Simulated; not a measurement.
# PbF3Zr, r2SCAN: a self-consistent calculation at fixed positions

Program: an electronic-structure code (development build), plane waves with its own PAW datasets. The cell is a known structure type with other elements put in, at an estimated volume. It was generated, and needn't be a real material.

## Input

Lengths are in Å, energies in eV and positions fractional. Keys for the starting density, mixing and convergence are left out.

```yaml
crystal:
  lattice:
    - [3.035734, 3.039342, 0.0]
    - [3.035734, -3.039342, 0.0]
    - [0.0, 0.0, -4.261366]
  atoms:
    - { symbol: Pb, position: [0.0, 0.0, 0.0] }
    - { symbol: F, position: [0.482, 0.038, 0.5] }
    - { symbol: F, position: [0.962, 0.518, 0.5] }
    - { symbol: F, position: [0.48, 0.52, 0.0] }
    - { symbol: Zr, position: [0.469, 0.531, 0.5] }
kpoints:
  mp_grid: { grid: [4, 4, 4], shift: [0.5, 0.5, 0.0] }
magnetization:
  spin_polarized: false
scf:
  occupations: { method: fermi_dirac }
  lower_state_search: "off"
hamiltonian:
  pseudopotentials: { kind: paw }
  xc: r2scan
basis:
  ecutwfc: 500
```

## Result

- Free energy: -18547.6790 eV per cell, -3709.5358 eV per atom (its zero depends on the PAW datasets)
- Energy extrapolated to zero smearing: -18547.5802 eV per cell
- Valence electrons: 47
- k-points at the start of the run: 18
- Spin: not polarised

Electrons near each atom are the smooth valence density's integral over a sphere (radii in Å: Pb 1.40, F 0.96, Zr 1.40). The spheres may overlap, only waves up to 11 Å⁻¹ are summed, and the values aren't ionic charges.

| Atom | Electrons |
|---|---|
| Pb 1 | 11.96 |
| F 2 | 6.77 |
| F 3 | 6.77 |
| F 4 | 6.78 |
| Zr 5 | 10.09 |

Long-wave Fourier components of the smooth valence density, as its integral over the cell times exp(-iG·r), in electrons:

| h k l | d, Å | Re | Im |
|---|---|---|---|
| 0 1 0 | 4.296 | -4.13 | 1.56 |
| 1 0 0 | 4.296 | -4.13 | -1.56 |
| 0 0 1 | 4.261 | -4.19 | 0.00 |
| 1 -1 0 | 3.039 | 8.00 | -0.18 |
| 1 1 0 | 3.036 | 8.09 | 0.00 |
| 0 1 1 | 3.025 | 7.99 | 0.22 |
| 0 1 -1 | 3.025 | 7.99 | 0.22 |
| 1 0 1 | 3.025 | 7.99 | -0.22 |
| 1 0 -1 | 3.025 | 7.99 | -0.22 |
| 1 -1 1 | 2.474 | 15.5 | 2.81 |
| 1 -1 -1 | 2.474 | 15.5 | 2.81 |
| 1 1 1 | 2.473 | 15.8 | 0.00 |
| 1 1 -1 | 2.473 | 15.8 | 0.00 |
| 0 2 0 | 2.148 | 20.5 | -5.42 |

This state isn't known to be the ground state.
